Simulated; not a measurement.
# Cs2Y2Cu2Se6, PBE: a self-consistent calculation at fixed positions

Program: an electronic-structure code (development build), plane waves with its own PAW datasets. The cell is a known structure type with other elements put in, then strained and with its atoms displaced. It was generated, and needn't be a real material.

## Input

Lengths are in Å, energies in eV and positions fractional. Keys for the starting density, mixing and convergence are left out.

```yaml
crystal:
  lattice:
    - [4.212315, 0.017055, 0.001251]
    - [2.073669, -8.013571, 0.005173]
    - [-0.003311, 0.006319, -11.162072]
  atoms:
    - { symbol: Cs, position: [0.741983, 0.515474, 0.747962] }
    - { symbol: Cs, position: [0.254892, 0.499582, 0.251938] }
    - { symbol: "Y", position: [0.008716, 0.002058, 0.997211] }
    - { symbol: "Y", position: [0.011327, 0.992888, 0.500311] }
    - { symbol: Cu, position: [0.460115, 0.081325, 0.748893] }
    - { symbol: Cu, position: [0.541835, 0.925519, 0.245667] }
    - { symbol: Se, position: [0.38793, 0.238299, 0.945993] }
    - { symbol: Se, position: [0.633645, 0.753671, 0.439685] }
    - { symbol: Se, position: [0.602871, 0.761071, 0.064562] }
    - { symbol: Se, position: [0.385214, 0.244933, 0.554629] }
    - { symbol: Se, position: [0.069671, 0.875855, 0.751306] }
    - { symbol: Se, position: [0.934533, 0.121308, 0.252992] }
kpoints:
  mp_grid: { grid: [5, 3, 2], shift: [0.0, 0.0, 0.5] }
magnetization:
  spin_polarized: false
scf:
  occupations: { method: fermi_dirac }
  lower_state_search: "off"
hamiltonian:
  pseudopotentials: { kind: paw }
  xc: pbe
basis:
  ecutwfc: 420
```

## Result

- Free energy: -65117.7907 eV per cell, -5426.4826 eV per atom (its zero depends on the PAW datasets)
- Energy extrapolated to zero smearing: -65117.6259 eV per cell
- Valence electrons: 174
- k-points at the start of the run: 15
- Spin: not polarised

Electrons near each atom are the smooth valence density's integral over a sphere (radii in Å: Cs 1.40, Y 1.40, Cu 1.40, Se 1.40). The spheres may overlap, only waves up to 11 Å⁻¹ are summed, and the values aren't ionic charges.

| Atom | Electrons |
|---|---|
| Cs 1 | 6.70 |
| Cs 2 | 6.70 |
| Y 3 | 8.71 |
| Y 4 | 8.71 |
| Cu 5 | 18.30 |
| Cu 6 | 18.38 |
| Se 7 | 15.02 |
| Se 8 | 15.02 |
| Se 9 | 15.03 |
| Se 10 | 14.99 |
| Se 11 | 15.01 |
| Se 12 | 14.99 |

Long-wave Fourier components of the smooth valence density, as its integral over the cell times exp(-iG·r), in electrons:

| h k l | d, Å | Re | Im |
|---|---|---|---|
| 0 0 1 | 11.162 | -0.14 | -1.27 |
| 0 1 0 | 8.022 | 60.9 | 0.51 |
| 0 1 -1 | 6.518 | -15.1 | 0.18 |
| 0 1 1 | 6.511 | 18.3 | -0.47 |
| 0 0 2 | 5.581 | -16.6 | -0.79 |
| 0 1 -2 | 4.584 | -21.9 | -1.28 |
| 0 1 2 | 4.579 | -20.1 | -2.01 |
| 1 0 0 | 4.082 | -32.9 | -0.50 |
| 1 1 0 | 4.066 | -29.8 | 0.59 |
| 0 2 0 | 4.011 | -9.26 | -1.52 |
| 1 0 -1 | 3.834 | -23.4 | -2.05 |
| 1 0 1 | 3.833 | 19.4 | -0.96 |
| 1 1 -1 | 3.821 | 20.3 | -2.55 |
| 1 1 1 | 3.819 | -19.1 | -0.59 |

This state isn't known to be the ground state.
